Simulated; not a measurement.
# F6I2Sn4, a composed functional: a self-consistent calculation at fixed positions

Program: an electronic-structure code (development build), plane waves with its own PAW datasets. The cell matches entry 2106885 of the Crystallography Open Database, at 1.021 times its volume per atom.

## Input

Lengths are in Å, energies in eV and positions fractional. Keys for the starting density, mixing and convergence are left out.

```yaml
crystal:
  lattice:
    - [0.0, 4.40102, 0.0]
    - [6.797366, -2.20051, 0.0]
    - [0.0, 0.0, -9.404148]
  atoms:
    - { symbol: F, position: [0.2085, 0.417, 0.462] }
    - { symbol: F, position: [0.7915, 0.583, 0.962] }
    - { symbol: F, position: [0.2085, 0.417, 0.038] }
    - { symbol: F, position: [0.7915, 0.583, 0.538] }
    - { symbol: I, position: [0.0167, 0.0334, 0.75] }
    - { symbol: I, position: [0.9833, 0.9666, 0.25] }
    - { symbol: F, position: [0.2887, 0.5774, 0.75] }
    - { symbol: F, position: [0.7113, 0.4226, 0.25] }
    - { symbol: Sn, position: [0.362, 0.724, 0.5641] }
    - { symbol: Sn, position: [0.638, 0.276, 0.0641] }
    - { symbol: Sn, position: [0.362, 0.724, 0.9359] }
    - { symbol: Sn, position: [0.638, 0.276, 0.4359] }
kpoints:
  mp_grid: { grid: [4, 3, 2], shift: [0.0, 0.5, 0.5] }
magnetization:
  spin_polarized: false
scf:
  occupations: { method: fermi_dirac, width: 0.0128 }
  lower_state_search: "off"
hamiltonian:
  pseudopotentials: { kind: paw }
  xc: { exchange: slater, correlation: lyp }
basis:
  ecutwfc: 420
```

## Result

- Free energy: -42574.3325 eV per cell, -3547.8610 eV per atom (its zero depends on the PAW datasets)
- Energy extrapolated to zero smearing: -42574.3325 eV per cell
- Valence electrons: 132
- k-points at the start of the run: 7
- Spin: not polarised

Electrons near each atom are the smooth valence density's integral over a sphere (radii in Å: F 0.96, I 1.40, Sn 1.40). The spheres may overlap, only waves up to 11 Å⁻¹ are summed, and the values aren't ionic charges.

| Atom | Electrons |
|---|---|
| F 1 | 6.63 |
| F 2 | 6.63 |
| F 3 | 6.63 |
| F 4 | 6.63 |
| I 5 | 15.03 |
| I 6 | 15.03 |
| F 7 | 6.72 |
| F 8 | 6.72 |
| Sn 9 | 12.10 |
| Sn 10 | 12.10 |
| Sn 11 | 12.10 |
| Sn 12 | 12.10 |

Long-wave Fourier components of the smooth valence density, as the integral over the cell of the density times exp(-iG·r), in electrons:

| h k l | d, Å | Re | Im |
|---|---|---|---|
| 0 1 0 | 6.797 | -13.2 | 0.00 |
| 0 1 1 | 5.509 | -20.7 | 0.00 |
| 0 1 -1 | 5.509 | 20.7 | 0.00 |
| 0 0 2 | 4.702 | 12.6 | 0.00 |
| 1 0 0 | 4.187 | 2.63 | 0.00 |
| 1 -1 0 | 4.187 | 2.63 | 0.00 |
| 0 1 2 | 3.867 | -35.9 | 0.00 |
| 0 1 -2 | 3.867 | -35.9 | 0.00 |
| 1 0 1 | 3.825 | 20.0 | 0.00 |
| 1 0 -1 | 3.825 | -20.0 | 0.00 |
| 1 -1 1 | 3.825 | -20.0 | 0.00 |
| 1 -1 -1 | 3.825 | 20.0 | 0.00 |
| 0 2 0 | 3.399 | 4.89 | 0.00 |
| 0 2 1 | 3.196 | 26.5 | 0.00 |

This state isn't known to be the ground state.
